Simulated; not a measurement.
# TlO2, PBE: a self-consistent calculation at fixed positions

Program: an electronic-structure code (development build), plane waves with its own PAW datasets. The system is an isolated atom, molecule or cluster in a periodic box.

## Input

Lengths are in Å, energies in eV and positions fractional. Keys for the starting density, mixing and convergence are left out.

```yaml
crystal:
  lattice:
    - [9.149294, 0.0, 0.0]
    - [0.0, 8.319496, 0.0]
    - [0.0, 0.0, 9.977057]
  atoms:
    - { symbol: Tl, position: [0.404331443, 0.475259511, 0.552418109] }
    - { symbol: O, position: [0.595668557, 0.444659987, 0.629214579] }
    - { symbol: O, position: [0.418759245, 0.555340013, 0.370785421] }
kpoints:
  mp_grid: { grid: [1, 1, 1], shift: [0.0, 0.0, 0.0] }
magnetization:
  spin_polarized: false
scf:
  occupations: { method: fermi_dirac }
  lower_state_search: "off"
hamiltonian:
  pseudopotentials: { kind: paw }
  xc: pbe
basis:
  ecutwfc: 420
```

## Result

- Free energy: -12570.5682 eV per cell, -4190.1894 eV per atom (its zero depends on the PAW datasets)
- Energy extrapolated to zero smearing: -12570.4593 eV per cell
- Valence electrons: 25
- k-points at the start of the run: 1
- Spin: not polarised

Electrons near each atom are the smooth valence density's integral over a sphere (radii in Å: Tl 1.40, O 0.95). The spheres may overlap, only waves up to 11 Å⁻¹ are summed, and the values aren't ionic charges.

| Atom | Electrons |
|---|---|
| Tl 1 | 11.57 |
| O 2 | 5.40 |
| O 3 | 5.40 |

Long-wave Fourier components of the smooth valence density, as its integral over the cell times exp(-iG·r), in electrons:

| h k l | d, Å | Re | Im |
|---|---|---|---|
| 0 0 1 | 9.977 | -19.4 | 3.73 |
| 1 0 0 | 9.149 | -19.8 | -5.99 |
| 0 1 0 | 8.319 | -22.5 | -1.75 |
| 1 0 1 | 6.743 | 12.7 | 2.76 |
| 1 0 -1 | 6.743 | 17.8 | 8.17 |
| 0 1 1 | 6.389 | 20.9 | -1.86 |
| 0 1 -1 | 6.389 | 14.0 | 4.94 |
| 1 1 0 | 6.155 | 19.0 | 6.76 |
| 1 -1 0 | 6.155 | 16.6 | 4.22 |
| 1 1 1 | 5.239 | -14.9 | -3.87 |
| 1 1 -1 | 5.239 | -13.8 | -8.43 |
| 1 -1 1 | 5.239 | -8.22 | -1.22 |
| 1 -1 -1 | 5.239 | -18.2 | -6.54 |
| 0 0 2 | 4.989 | 7.08 | -5.93 |

This state isn't known to be the ground state.
